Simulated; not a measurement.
# C4O4, Hartree-Fock: a self-consistent calculation at fixed positions

Program: an electronic-structure code (development build), plane waves with its own PAW datasets. The cell is strained, with displaced atoms. It was generated, and needn't be a real material.

## Input

Lengths are in Å, energies in eV and positions fractional. Keys for the starting density, mixing and convergence are left out.

```yaml
crystal:
  lattice:
    - [5.62934353, 0.0284313, 0.06507891]
    - [0.0284313, 5.67689155, -0.00891928]
    - [0.06507891, -0.00891928, 5.77412683]
  atoms:
    - { symbol: C, position: [0.94911077, 0.95534168, 0.95271264] }
    - { symbol: C, position: [0.56976087, 0.0383028, 0.46774591] }
    - { symbol: C, position: [0.47614288, 0.5567175, 0.04504443] }
    - { symbol: C, position: [0.04310034, 0.47571921, 0.53059831] }
    - { symbol: O, position: [0.06097906, 0.07242696, 0.06649605] }
    - { symbol: O, position: [0.43189214, 0.91828137, 0.56201439] }
    - { symbol: O, position: [0.55702067, 0.4150687, 0.94735028] }
    - { symbol: O, position: [0.95126687, 0.57201655, 0.44964815] }
kpoints:
  mp_grid: { grid: [2, 2, 2], shift: [0, 0, 0] }
magnetization:
  spin_polarized: false
scf:
  occupations: { method: fermi_dirac, width: 0.0946 }
hamiltonian:
  pseudopotentials: { kind: paw }
  xc: hf
basis:
  ecutwfc: 420
```

## Result

The hybrid ran on the mesh above. Its free energy and density were then corrected to a 3×3×3 mesh, by adding the change that a PBE run showed between the two meshes.

- Free energy: -3210.8049 eV per cell, -401.3506 eV per atom (its zero depends on the PAW datasets)
- Valence electrons: 40
- k-points at the start of the run: 8
- Spin: not polarised

Electrons near each atom are the smooth valence density's integral over a sphere (radii in Å: C 1.06, O 0.95). The spheres may overlap, only waves up to 11 Å⁻¹ are summed, and the values aren't ionic charges.

| Atom | Electrons |
|---|---|
| C 1 | 4.64 |
| C 2 | 4.48 |
| C 3 | 5.04 |
| C 4 | 6.25 |
| O 5 | 6.06 |
| O 6 | 6.01 |
| O 7 | 6.19 |
| O 8 | 6.60 |

Long-wave Fourier components of the smooth valence density, as its integral over the cell times exp(-iG·r), in electrons:

| h k l | d, Å | Re | Im |
|---|---|---|---|
| 0 0 1 | 5.773 | -0.30 | 0.01 |
| 0 1 0 | 5.677 | 0.02 | 0.61 |
| 1 0 0 | 5.628 | 0.30 | 0.17 |
| 1 0 1 | 4.077 | -1.01 | -3.51 |
| 0 1 -1 | 4.054 | 0.79 | -6.18 |
| 0 1 1 | 4.041 | 0.22 | -5.79 |
| 1 1 0 | 4.017 | 0.39 | -3.20 |
| 1 0 -1 | 3.985 | -0.94 | 4.53 |
| 1 -1 0 | 3.977 | -0.59 | -3.22 |
| 1 1 1 | 3.319 | 21.8 | -0.36 |
| 1 -1 1 | 3.304 | 23.3 | -2.11 |
| 1 1 -1 | 3.276 | 22.3 | -0.66 |
| 1 -1 -1 | 3.247 | 22.3 | 0.57 |
| 0 0 2 | 2.886 | 19.8 | -1.00 |

This state isn't known to be the ground state.
